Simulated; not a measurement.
# MnTe2F6, PBE: a self-consistent calculation at fixed positions

Program: an electronic-structure code (development build), plane waves with its own PAW datasets. The cell is a known structure type with other elements put in, then strained and with its atoms displaced. It was generated, and needn't be a real material.

## Input

Lengths are in Å, energies in eV and positions fractional. Keys for the starting density, mixing and convergence are left out.

```yaml
crystal:
  lattice:
    - [5.528292, -0.016764, 0.024316]
    - [-2.778658, 4.911965, -0.038092]
    - [0.021777, -0.026819, 4.939507]
  atoms:
    - { symbol: Mn, position: [0.993805, 0.989311, 0.997702] }
    - { symbol: Te, position: [0.340388, 0.672768, 0.49376] }
    - { symbol: Te, position: [0.652776, 0.327413, 0.475764] }
    - { symbol: F, position: [0.363483, 0.011284, 0.280743] }
    - { symbol: F, position: [0.010111, 0.375173, 0.272787] }
    - { symbol: F, position: [0.644791, 0.644383, 0.266546] }
    - { symbol: F, position: [0.993091, 0.643202, 0.746408] }
    - { symbol: F, position: [0.63816, 0.998166, 0.737845] }
    - { symbol: F, position: [0.366621, 0.366305, 0.721343] }
kpoints:
  mp_grid: { grid: [4, 4, 4], shift: [0.5, 0.5, 0.0] }
magnetization:
  spin_polarized: false
scf:
  occupations: { method: fermi_dirac }
  lower_state_search: "off"
hamiltonian:
  pseudopotentials: { kind: paw }
  xc: pbe
basis:
  ecutwfc: 420
```

## Result

- Free energy: -22695.5175 eV per cell, -2521.7242 eV per atom (its zero depends on the PAW datasets)
- Energy extrapolated to zero smearing: -22695.3148 eV per cell
- Valence electrons: 89
- k-points at the start of the run: 32
- Spin: not polarised

Electrons near each atom are the smooth valence density's integral over a sphere (radii in Å: Mn 1.40, Te 1.40, F 0.96). The spheres may overlap, only waves up to 11 Å⁻¹ are summed, and the values aren't ionic charges.

| Atom | Electrons |
|---|---|
| Mn 1 | 13.84 |
| Te 2 | 14.26 |
| Te 3 | 14.35 |
| F 4 | 6.78 |
| F 5 | 6.75 |
| F 6 | 6.74 |
| F 7 | 6.69 |
| F 8 | 6.70 |
| F 9 | 6.73 |

Long-wave Fourier components of the smooth valence density, as its integral over the cell times exp(-iG·r), in electrons:

| h k l | d, Å | Re | Im |
|---|---|---|---|
| 0 0 1 | 4.939 | -16.6 | -2.01 |
| 0 1 0 | 4.903 | -2.90 | 1.29 |
| 1 -1 0 | 4.828 | -2.25 | -1.21 |
| 1 0 0 | 4.803 | -4.79 | 0.45 |
| 0 1 -1 | 3.498 | 22.4 | 0.12 |
| 1 -1 1 | 3.475 | 19.9 | 0.88 |
| 0 1 1 | 3.461 | 19.6 | 2.88 |
| 1 0 1 | 3.448 | 24.0 | 2.67 |
| 1 0 -1 | 3.439 | 23.2 | 0.54 |
| 1 -1 -1 | 3.430 | 21.8 | -1.24 |
| 1 -2 0 | 2.821 | 13.1 | -1.22 |
| 1 1 0 | 2.807 | 11.2 | 2.35 |
| 2 -1 0 | 2.764 | 12.5 | 0.77 |
| 0 0 2 | 2.470 | -3.53 | 4.68 |

This state isn't known to be the ground state.
